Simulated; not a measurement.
# KCuCl3, PBEsol with spin-orbit coupling: a self-consistent calculation at fixed positions

Program: an electronic-structure code (development build), plane waves with its own PAW datasets. The cell is a known structure type with other elements put in, at an estimated volume. It was generated, and needn't be a real material.

## Input

Lengths are in Å, energies in eV and positions fractional. Keys for the starting density, mixing and convergence are left out.

```yaml
crystal:
  lattice:
    - [4.75741828, 0.0, 0.0]
    - [0.0, 4.75741828, 0.0]
    - [0.0, 0.0, 4.75741828]
  atoms:
    - { symbol: K, position: [0.0, 0.0, 0.0] }
    - { symbol: Cu, position: [0.5, 0.5, 0.5], spin: 1, spin_axis: [0.0, 0.0, 1.0] }
    - { symbol: Cl, position: [0.5, 0.5, 0.0] }
    - { symbol: Cl, position: [0.0, 0.5, 0.5] }
    - { symbol: Cl, position: [0.5, 0.0, 0.5] }
kpoints:
  mp_grid: { grid: [4, 4, 4], shift: [0.5, 0.5, 0.5] }
magnetization:
  noncollinear: true
  spin_orbit: true
scf:
  occupations: { method: fermi_dirac }
hamiltonian:
  pseudopotentials: { kind: paw_fr }
  xc: pbesol
basis:
  ecutwfc: 420
```

## Result

- Free energy: -11293.2324 eV per cell, -2258.6465 eV per atom (its zero depends on the PAW datasets)
- Energy extrapolated to zero smearing: -11293.2012 eV per cell
- Valence electrons: 49
- k-points at the start of the run: 6
- Spin: spinor wavefunctions, with every site's spin moment under 0.01 μB

Electrons near each atom are the smooth valence density's integral over a sphere (radii in Å: K 1.40, Cu 1.40, Cl 1.28). The spheres may overlap, only waves up to 11 Å⁻¹ are summed, and the values aren't ionic charges.

| Atom | Electrons |
|---|---|
| K 1 | 7.76 |
| Cu 2 | 18.57 |
| Cl 3 | 6.23 |
| Cl 4 | 6.23 |
| Cl 5 | 6.23 |

Long-wave Fourier components of the smooth valence density, as its integral over the cell times exp(-iG·r), in electrons:

| h k l | d, Å | Re | Im |
|---|---|---|---|
| 0 0 1 | 4.757 | -15.3 | 0.00 |
| 0 1 0 | 4.757 | -15.3 | 0.00 |
| 1 0 0 | 4.757 | -15.3 | 0.00 |
| 0 1 1 | 3.364 | 16.6 | 0.00 |
| 0 1 -1 | 3.364 | 16.6 | 0.00 |
| 1 0 1 | 3.364 | 16.6 | 0.00 |
| 1 0 -1 | 3.364 | 16.6 | 0.00 |
| 1 1 0 | 3.364 | 16.6 | 0.00 |
| 1 -1 0 | 3.364 | 16.6 | 0.00 |
| 1 1 1 | 2.747 | -0.13 | 0.00 |
| 1 1 -1 | 2.747 | -0.13 | 0.00 |
| 1 -1 1 | 2.747 | -0.13 | 0.00 |
| 1 -1 -1 | 2.747 | -0.13 | 0.00 |
| 0 0 2 | 2.379 | 23.5 | 0.00 |

This state isn't known to be the ground state.
